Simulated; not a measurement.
# Au4Yb4Mg4, r2SCAN: a self-consistent calculation at fixed positions

Program: an electronic-structure code (development build), plane waves with its own PAW datasets. The cell is strained, with displaced atoms. It was generated, and needn't be a real material.

## Input

Lengths are in Å, energies in eV and positions fractional. Keys for the starting density, mixing and convergence are left out.

```yaml
crystal:
  lattice:
    - [7.527622, -0.151462, 0.05484]
    - [-0.089474, 4.540373, -0.053455]
    - [0.064213, -0.105955, 8.808998]
  atoms:
    - { symbol: Au, position: [0.27618, 0.248836, 0.372641] }
    - { symbol: Au, position: [0.237602, 0.763506, 0.878789] }
    - { symbol: Au, position: [0.779603, 0.274168, 0.132141] }
    - { symbol: Au, position: [0.720794, 0.732597, 0.629668] }
    - { symbol: Yb, position: [0.023065, 0.253308, 0.669543] }
    - { symbol: Yb, position: [0.468125, 0.751429, 0.168596] }
    - { symbol: Yb, position: [0.530293, 0.230701, 0.840278] }
    - { symbol: Yb, position: [0.984079, 0.748622, 0.335777] }
    - { symbol: Mg, position: [0.130551, 0.254023, 0.052169] }
    - { symbol: Mg, position: [0.370171, 0.755302, 0.560621] }
    - { symbol: Mg, position: [0.623907, 0.229327, 0.436813] }
    - { symbol: Mg, position: [0.86967, 0.72997, 0.942113] }
kpoints:
  mp_grid: { grid: [3, 4, 2], shift: [0.5, 0.0, 0.5] }
magnetization:
  spin_polarized: false
scf:
  occupations: { method: fermi_dirac }
  lower_state_search: standard
hamiltonian:
  pseudopotentials: { kind: paw }
  xc: r2scan
basis:
  ecutwfc: 500
```

## Result

- Free energy: -115591.3002 eV per cell, -9632.6084 eV per atom (its zero depends on the PAW datasets)
- Energy extrapolated to zero smearing: -115591.0841 eV per cell
- Valence electrons: 212
- k-points at the start of the run: 12
- Spin: not polarised

Electrons near each atom are the smooth valence density's integral over a sphere (radii in Å: Au 1.40, Yb 1.40, Mg 1.40). The spheres may overlap, only waves up to 11 Å⁻¹ are summed, and the values aren't ionic charges.

| Atom | Electrons |
|---|---|
| Au 1 | 17.89 |
| Au 2 | 17.88 |
| Au 3 | 17.88 |
| Au 4 | 17.87 |
| Yb 5 | 21.92 |
| Yb 6 | 21.94 |
| Yb 7 | 21.94 |
| Yb 8 | 21.93 |
| Mg 9 | 8.94 |
| Mg 10 | 8.92 |
| Mg 11 | 8.92 |
| Mg 12 | 8.91 |

Long-wave Fourier components of the smooth valence density, as its integral over the cell times exp(-iG·r), in electrons:

| h k l | d, Å | Re | Im |
|---|---|---|---|
| 0 0 1 | 8.806 | 1.24 | -0.78 |
| 1 0 0 | 7.523 | -1.27 | -1.76 |
| 1 0 1 | 5.760 | -14.8 | -0.55 |
| 1 0 -1 | 5.681 | -10.1 | 0.32 |
| 0 1 0 | 4.537 | -0.50 | 0.19 |
| 0 0 2 | 4.403 | -15.7 | 2.40 |
| 0 1 -1 | 4.072 | -12.7 | -2.90 |
| 0 1 1 | 3.995 | 12.1 | 1.58 |
| 1 -1 0 | 3.955 | -7.17 | -3.00 |
| 1 0 2 | 3.823 | 29.2 | -3.37 |
| 1 1 0 | 3.819 | -2.26 | -6.13 |
| 1 0 -2 | 3.777 | -30.6 | -0.37 |
| 2 0 0 | 3.761 | 15.5 | 1.14 |
| 1 -1 1 | 3.646 | -25.2 | -0.83 |

This state isn't known to be the ground state.
